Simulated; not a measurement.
# Ba5Cd2Hg4O2, a composed functional: a self-consistent calculation at fixed positions

Program: an electronic-structure code (development build), plane waves with its own PAW datasets. The cell is a known structure type with other elements put in, at an estimated volume. It was generated, and needn't be a real material.

## Input

Lengths are in Å, energies in eV and positions fractional. Keys for the starting density, mixing and convergence are left out.

```yaml
crystal:
  lattice:
    - [0.0, 4.860359, 0.0]
    - [8.505309, -2.43018, 0.0]
    - [-0.34041, 2.43018, -8.89233]
  atoms:
    - { symbol: Ba, position: [0.02659, 0.3501, 0.29692] }
    - { symbol: Ba, position: [0.97341, 0.6499, 0.70308] }
    - { symbol: Ba, position: [0.2997, 0.94944, 0.35004] }
    - { symbol: Ba, position: [0.7003, 0.05056, 0.64996] }
    - { symbol: Ba, position: [0.0, 0.0, 0.0] }
    - { symbol: Cd, position: [0.26114, 0.39981, 0.87753] }
    - { symbol: Cd, position: [0.73886, 0.60019, 0.12247] }
    - { symbol: Hg, position: [0.36548, 0.72058, 0.98962] }
    - { symbol: Hg, position: [0.63452, 0.27942, 0.01038] }
    - { symbol: Hg, position: [0.39272, 0.35212, 0.56668] }
    - { symbol: Hg, position: [0.60728, 0.64788, 0.43332] }
    - { symbol: O, position: [0.1297, 0.9462, 0.6868] }
    - { symbol: O, position: [0.8703, 0.0538, 0.3132] }
kpoints:
  mp_grid: { grid: [4, 2, 2], shift: [0.5, 0.0, 0.0] }
magnetization:
  spin_polarized: false
scf:
  occupations: { method: fermi_dirac }
  lower_state_search: "off"
hamiltonian:
  pseudopotentials: { kind: paw }
  xc:
    exchange: { pbe: { weight: 1.0, kappa: 0.826, mu: 0.26 } }
    correlation: lyp
total_charge: -2
basis:
  ecutwfc: 420
```

## Result

- Free energy: -103076.2246 eV per cell, -7928.9404 eV per atom (its zero depends on the PAW datasets)
- Energy extrapolated to zero smearing: -103076.0768 eV per cell
- Valence electrons: 184
- k-points at the start of the run: 8
- Spin: not polarised

Electrons near each atom are the smooth valence density's integral over a sphere (radii in Å: Ba 1.40, Cd 1.40, Hg 1.40, O 0.95). The spheres may overlap, only waves up to 11 Å⁻¹ are summed, and the values aren't ionic charges.

| Atom | Electrons |
|---|---|
| Ba 1 | 7.47 |
| Ba 2 | 7.47 |
| Ba 3 | 7.45 |
| Ba 4 | 7.45 |
| Ba 5 | 7.47 |
| Cd 6 | 18.90 |
| Cd 7 | 18.90 |
| Hg 8 | 18.74 |
| Hg 9 | 18.74 |
| Hg 10 | 18.74 |
| Hg 11 | 18.74 |
| O 12 | 5.63 |
| O 13 | 5.63 |

Long-wave Fourier components of the smooth valence density, as its integral over the cell times exp(-iG·r), in electrons:

| h k l | d, Å | Re | Im |
|---|---|---|---|
| 0 0 1 | 8.892 | 19.4 | 0.00 |
| 0 1 0 | 8.499 | -34.2 | 0.00 |
| 0 1 -1 | 6.265 | -23.3 | 0.00 |
| 0 1 1 | 6.030 | 2.26 | 0.00 |
| 1 0 0 | 4.531 | -27.4 | 0.00 |
| 1 -1 1 | 4.531 | -27.4 | 0.00 |
| 1 0 1 | 4.508 | 30.8 | 0.00 |
| 1 -1 0 | 4.508 | 30.8 | 0.00 |
| 0 0 2 | 4.446 | 39.0 | 0.00 |
| 0 2 0 | 4.250 | -8.85 | 0.00 |
| 0 1 -2 | 4.003 | -18.8 | 0.00 |
| 0 2 -1 | 3.893 | 8.42 | 0.00 |
| 0 1 2 | 3.879 | -17.3 | 0.00 |
| 0 2 1 | 3.778 | -38.5 | 0.00 |

This state isn't known to be the ground state.
